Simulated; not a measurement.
# Ba3P3Na3, a composed functional: a self-consistent calculation at fixed positions

Program: an electronic-structure code (development build), plane waves with its own PAW datasets. The cell matches entry 8104015 of the Crystallography Open Database, at 1.047 times its volume per atom.

## Input

Lengths are in Å, energies in eV and positions fractional. Keys for the starting density, mixing and convergence are left out.

```yaml
crystal:
  lattice:
    - [4.031812, 6.983302, 0.0]
    - [-4.031812, 6.983302, 0.0]
    - [0.0, 0.0, 4.748805]
  atoms:
    - { symbol: Ba, position: [0.58525, 0.41475, 0.5] }
    - { symbol: Ba, position: [0.41475, 0.0, 0.5] }
    - { symbol: Ba, position: [0.0, 0.58525, 0.5] }
    - { symbol: P, position: [0.33333, 0.33334, 0.0] }
    - { symbol: P, position: [0.66667, 0.66666, 0.0] }
    - { symbol: Na, position: [0.238, 0.762, 0.0] }
    - { symbol: Na, position: [0.762, 0.0, 0.0] }
    - { symbol: Na, position: [0.0, 0.238, 0.0] }
    - { symbol: P, position: [0.0, 0.0, 0.5] }
kpoints:
  mp_grid: { grid: [2, 2, 2], shift: [0, 0, 0] }
magnetization:
  spin_polarized: false
scf:
  occupations: { method: fermi_dirac, width: 0.0152 }
hamiltonian:
  pseudopotentials: { kind: paw }
  xc:
    exchange: pbe
    correlation: pbe
    exx: { coeff: 0.366, omega: 0.101 }
basis:
  ecutwfc: 420
```

## Result

The hybrid ran on the mesh above. Its free energy and density were then corrected to a 3×3×4 mesh, by adding the change that a PBE run showed between the two meshes.

- Free energy: -24607.2176 eV per cell, -2734.1353 eV per atom (its zero depends on the PAW datasets)
- Valence electrons: 72
- k-points at the start of the run: 4
- Spin: not polarised

Electrons near each atom are the smooth valence density's integral over a sphere (radii in Å: Ba 1.40, P 1.39, Na 1.40). The spheres may overlap, only waves up to 11 Å⁻¹ are summed, and the values aren't ionic charges.

| Atom | Electrons |
|---|---|
| Ba 1 | 7.34 |
| Ba 2 | 7.34 |
| Ba 3 | 7.34 |
| P 4 | 4.34 |
| P 5 | 4.34 |
| Na 6 | 8.29 |
| Na 7 | 8.29 |
| Na 8 | 8.29 |
| P 9 | 4.32 |

Long-wave Fourier components of the smooth valence density, as its integral over the cell times exp(-iG·r), in electrons:

| h k l | d, Å | Re | Im |
|---|---|---|---|
| 0 1 0 | 6.983 | 3.86 | 0.00 |
| 1 1 0 | 6.983 | 3.86 | 0.00 |
| 1 0 0 | 6.983 | 3.86 | 0.00 |
| 0 0 1 | 4.749 | 8.48 | 0.00 |
| 1 2 0 | 4.032 | -3.27 | 3.67 |
| 1 -1 0 | 4.032 | -3.27 | 3.67 |
| 2 1 0 | 4.032 | -3.27 | -3.67 |
| 0 1 1 | 3.927 | 6.07 | 0.00 |
| 0 1 -1 | 3.927 | 6.07 | 0.00 |
| 1 0 1 | 3.927 | 6.07 | 0.00 |
| 1 0 -1 | 3.927 | 6.07 | 0.00 |
| 1 1 1 | 3.927 | 6.07 | 0.00 |
| 1 1 -1 | 3.927 | 6.07 | 0.00 |
| 0 2 0 | 3.492 | 1.67 | 0.00 |

This state isn't known to be the ground state.
